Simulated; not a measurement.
# Fe2O6Ba2, r2SCAN: a self-consistent calculation at fixed positions

Program: an electronic-structure code (development build), plane waves with its own PAW datasets. The cell matches entry 4124844 of the Crystallography Open Database, at 1.044 times its volume per atom.

## Input

Lengths are in Å, energies in eV and positions fractional. Keys for the starting density, mixing and convergence are left out.

```yaml
crystal:
  lattice:
    - [4.07791744, 0.0, 4.07791744]
    - [0.0, 4.07791744, 0.0]
    - [4.07791744, 0.0, -4.07791744]
  atoms:
    - { symbol: Fe, position: [0.0, 0.5, 0.5], spin: 4.0 }
    - { symbol: Fe, position: [0.5, 0.5, 0.0], spin: -4.0 }
    - { symbol: O, position: [0.25, 0.5, 0.25] }
    - { symbol: O, position: [0.75, 0.5, 0.75] }
    - { symbol: O, position: [0.25, 0.5, 0.75] }
    - { symbol: O, position: [0.75, 0.5, 0.25] }
    - { symbol: O, position: [0.0, 0.0, 0.5] }
    - { symbol: O, position: [0.5, 0.0, 0.0] }
    - { symbol: Ba, position: [0.0, 0.0, 0.0] }
    - { symbol: Ba, position: [0.5, 0.0, 0.5] }
kpoints:
  mp_grid: { grid: [3, 5, 3], shift: [0.0, 0.5, 0.0] }
magnetization:
  spin_polarized: true
scf:
  occupations: { method: fermi_dirac }
hamiltonian:
  pseudopotentials: { kind: paw }
  xc: r2scan
total_charge: -2
basis:
  ecutwfc: 500
```

## Result

- Free energy: -24298.1988 eV per cell, -2429.8199 eV per atom (its zero depends on the PAW datasets)
- Energy extrapolated to zero smearing: -24298.1968 eV per cell
- Valence electrons: 90
- k-points at the start of the run: 9
- Spin: collinear
- Total spin moment of the cell: about 0.0 μB

Electrons near each atom are the smooth valence density's integral over a sphere (radii in Å: Fe 1.40, O 0.95, Ba 1.40). The spheres may overlap, only waves up to 11 Å⁻¹ are summed, and the values aren't ionic charges. The spin moments are the program's own, from other spheres that don't overlap.

| Atom | Electrons | Spin moment, μB |
|---|---|---|
| Fe 1 | 15.82 | 3.81 |
| Fe 2 | 15.82 | -3.81 |
| O 3 | 5.74 | 0.00 |
| O 4 | 5.74 | 0.00 |
| O 5 | 5.74 | 0.00 |
| O 6 | 5.74 | 0.00 |
| O 7 | 5.75 | 0.22 |
| O 8 | 5.75 | -0.22 |
| Ba 9 | 7.49 | 0.00 |
| Ba 10 | 7.49 | 0.00 |

Long-wave Fourier components of the smooth valence density, as its integral over the cell times exp(-iG·r), in electrons:

| h k l | d, Å | Re | Im |
|---|---|---|---|
| 0 1 0 | 4.078 | -25.6 | 0.00 |
| 1 0 1 | 4.078 | -25.6 | 0.00 |
| 1 0 -1 | 4.078 | -25.6 | 0.00 |
| 0 0 2 | 2.884 | 19.3 | 0.00 |
| 1 1 1 | 2.884 | 19.3 | 0.00 |
| 1 1 -1 | 2.884 | 19.3 | 0.00 |
| 1 -1 1 | 2.884 | 19.3 | 0.00 |
| 1 -1 -1 | 2.884 | 19.3 | 0.00 |
| 2 0 0 | 2.884 | 19.3 | 0.00 |
| 0 1 2 | 2.354 | 7.01 | 0.00 |
| 0 1 -2 | 2.354 | 7.01 | 0.00 |
| 2 1 0 | 2.354 | 7.01 | 0.00 |
| 2 -1 0 | 2.354 | 7.01 | 0.00 |
| 0 2 0 | 2.039 | 37.9 | 0.00 |

This state isn't known to be the ground state.
